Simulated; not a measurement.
# Pd4Sb4Te4, r2SCAN: a self-consistent calculation at fixed positions

Program: an electronic-structure code (development build), plane waves with its own PAW datasets. The cell is strained, with displaced atoms. It was generated, and needn't be a real material.

## Input

Lengths are in Å, energies in eV and positions fractional. Keys for the starting density, mixing and convergence are left out.

```yaml
crystal:
  lattice:
    - [6.736107, 0.028328, -0.016143]
    - [0.028328, 6.652092, 0.079813]
    - [-0.016143, 0.079813, 6.513582]
  atoms:
    - { symbol: Pd, position: [0.001716, 0.993672, 0.998449] }
    - { symbol: Pd, position: [0.501665, 0.998777, 0.500674] }
    - { symbol: Pd, position: [0.491375, 0.504926, 0.002579] }
    - { symbol: Pd, position: [0.99422, 0.509558, 0.50307] }
    - { symbol: Sb, position: [0.627818, 0.627481, 0.631405] }
    - { symbol: Sb, position: [0.878613, 0.372446, 0.128342] }
    - { symbol: Sb, position: [0.125472, 0.874287, 0.376238] }
    - { symbol: Sb, position: [0.380861, 0.119977, 0.868066] }
    - { symbol: Te, position: [0.385326, 0.375709, 0.389104] }
    - { symbol: Te, position: [0.123548, 0.642251, 0.864684] }
    - { symbol: Te, position: [0.873514, 0.129723, 0.622881] }
    - { symbol: Te, position: [0.62796, 0.862689, 0.139253] }
kpoints:
  mp_grid: { grid: [3, 3, 3], shift: [0.5, 0.0, 0.5] }
magnetization:
  spin_polarized: false
scf:
  occupations: { method: fermi_dirac, width: 0.1032 }
  lower_state_search: "off"
hamiltonian:
  pseudopotentials: { kind: paw }
  xc: r2scan
basis:
  ecutwfc: 500
```

## Result

- Free energy: -81923.0697 eV per cell, -6826.9225 eV per atom (its zero depends on the PAW datasets)
- Energy extrapolated to zero smearing: -81922.9911 eV per cell
- Valence electrons: 196
- k-points at the start of the run: 14
- Spin: not polarised

Electrons near each atom are the smooth valence density's integral over a sphere (radii in Å: Pd 1.40, Sb 1.40, Te 1.40). The spheres may overlap, only waves up to 11 Å⁻¹ are summed, and the values aren't ionic charges.

| Atom | Electrons |
|---|---|
| Pd 1 | 17.38 |
| Pd 2 | 17.42 |
| Pd 3 | 17.34 |
| Pd 4 | 17.39 |
| Sb 5 | 13.05 |
| Sb 6 | 12.98 |
| Sb 7 | 13.03 |
| Sb 8 | 13.00 |
| Te 9 | 14.12 |
| Te 10 | 14.13 |
| Te 11 | 14.12 |
| Te 12 | 14.12 |

Long-wave Fourier components of the smooth valence density, as its integral over the cell times exp(-iG·r), in electrons:

| h k l | d, Å | Re | Im |
|---|---|---|---|
| 1 0 0 | 6.736 | -0.42 | 1.01 |
| 0 1 0 | 6.650 | 0.55 | 4.11 |
| 0 0 1 | 6.512 | -2.83 | 1.46 |
| 1 1 0 | 4.753 | 1.65 | 1.80 |
| 1 -1 0 | 4.712 | -0.09 | -0.88 |
| 0 1 1 | 4.710 | 0.60 | 3.10 |
| 1 0 -1 | 4.694 | -0.67 | -3.25 |
| 1 0 1 | 4.670 | 2.62 | 0.60 |
| 0 1 -1 | 4.597 | 0.32 | 2.82 |
| 1 1 1 | 3.865 | 23.8 | -0.19 |
| 1 -1 -1 | 3.856 | 22.9 | 3.32 |
| 1 1 -1 | 3.814 | 26.6 | -2.30 |
| 1 -1 1 | 3.781 | 26.6 | -1.26 |
| 2 0 0 | 3.368 | 52.3 | 1.65 |

This state isn't known to be the ground state.
